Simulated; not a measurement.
# Pt2Lu4Se8, a composed functional: a self-consistent calculation at fixed positions

Program: an electronic-structure code (development build), plane waves with its own PAW datasets. The cell is a slab in vacuum. It was generated, and needn't be a real material.

## Input

Lengths are in Å, energies in eV and positions fractional. Keys for the starting density, mixing and convergence are left out.

```yaml
crystal:
  lattice:
    - [8.325416, 0.0, 0.0]
    - [-4.14377, -6.966608, 0.0]
    - [0.0, 0.0, 22.31481112]
  atoms:
    - { symbol: Pt, position: [0.130747, 0.813608, 0.50506218] }
    - { symbol: Pt, position: [0.455607, 0.534096, 0.57413016] }
    - { symbol: Lu, position: [0.682469, 0.880182, 0.40907356] }
    - { symbol: Lu, position: [0.64806, 0.317776, 0.38091293] }
    - { symbol: Lu, position: [0.789098, 0.177757, 0.53486922] }
    - { symbol: Lu, position: [0.198834, 0.370115, 0.39438102] }
    - { symbol: Se, position: [0.628946, 0.882039, 0.60378619] }
    - { symbol: Se, position: [0.957647, 0.979236, 0.4601208] }
    - { symbol: Se, position: [0.476566, 0.492525, 0.47043414] }
    - { symbol: Se, position: [0.486182, 0.012391, 0.46351544] }
    - { symbol: Se, position: [0.638233, 0.35753, 0.61908707] }
    - { symbol: Se, position: [0.945207, 0.458192, 0.45777286] }
    - { symbol: Se, position: [0.160031, 0.383975, 0.59990833] }
    - { symbol: Se, position: [0.151378, 0.899019, 0.61490893] }
kpoints:
  mp_grid: { grid: [3, 3, 1], shift: [0.5, 0.0, 0.0] }
magnetization:
  spin_polarized: false
scf:
  occupations: { method: gaussian, width: 0.0647 }
  lower_state_search: "off"
hamiltonian:
  pseudopotentials: { kind: paw }
  xc:
    exchange: { pbe: { weight: 1.0, kappa: 1.206, mu: 0.2322 } }
    correlation: pbe
efield:
  axis: 3
  dipole_correction: true
basis:
  ecutwfc: 420
```

## Result

- Free energy: -127982.8015 eV per cell, -9141.6287 eV per atom (its zero depends on the PAW datasets)
- Energy extrapolated to zero smearing: -127982.7777 eV per cell
- Valence electrons: 264
- k-points at the start of the run: 5
- Spin: not polarised

Electrons near each atom are the smooth valence density's integral over a sphere (radii in Å: Pt 1.40, Lu 1.40, Se 1.40). The spheres may overlap, only waves up to 11 Å⁻¹ are summed, and the values aren't ionic charges.

| Atom | Electrons |
|---|---|
| Pt 1 | 16.76 |
| Pt 2 | 17.06 |
| Lu 3 | 23.04 |
| Lu 4 | 22.68 |
| Lu 5 | 22.94 |
| Lu 6 | 22.68 |
| Se 7 | 14.96 |
| Se 8 | 15.24 |
| Se 9 | 15.16 |
| Se 10 | 15.14 |
| Se 11 | 14.71 |
| Se 12 | 15.15 |
| Se 13 | 15.11 |
| Se 14 | 14.63 |

Long-wave Fourier components of the smooth valence density, as its integral over the cell times exp(-iG·r), in electrons:

| h k l | d, Å | Re | Im |
|---|---|---|---|
| 0 0 1 | 22.315 | -227 | -5.73 |
| 0 0 2 | 11.157 | 134 | 11.2 |
| 0 0 3 | 7.438 | -28.4 | -16.4 |
| 1 0 0 | 7.155 | -19.3 | 26.3 |
| 1 -1 0 | 7.138 | -3.60 | 29.3 |
| 0 1 0 | 6.967 | -4.82 | -30.2 |
| 1 0 1 | 6.814 | 23.9 | -21.5 |
| 1 0 -1 | 6.814 | 2.77 | -23.4 |
| 1 -1 1 | 6.799 | 11.0 | -28.0 |
| 1 -1 -1 | 6.799 | -1.74 | -26.5 |
| 0 1 1 | 6.650 | -11.6 | 25.9 |
| 0 1 -1 | 6.650 | 13.5 | 19.1 |
| 1 0 2 | 6.023 | -14.5 | 12.5 |
| 1 0 -2 | 6.023 | 17.3 | 13.2 |

This state isn't known to be the ground state.
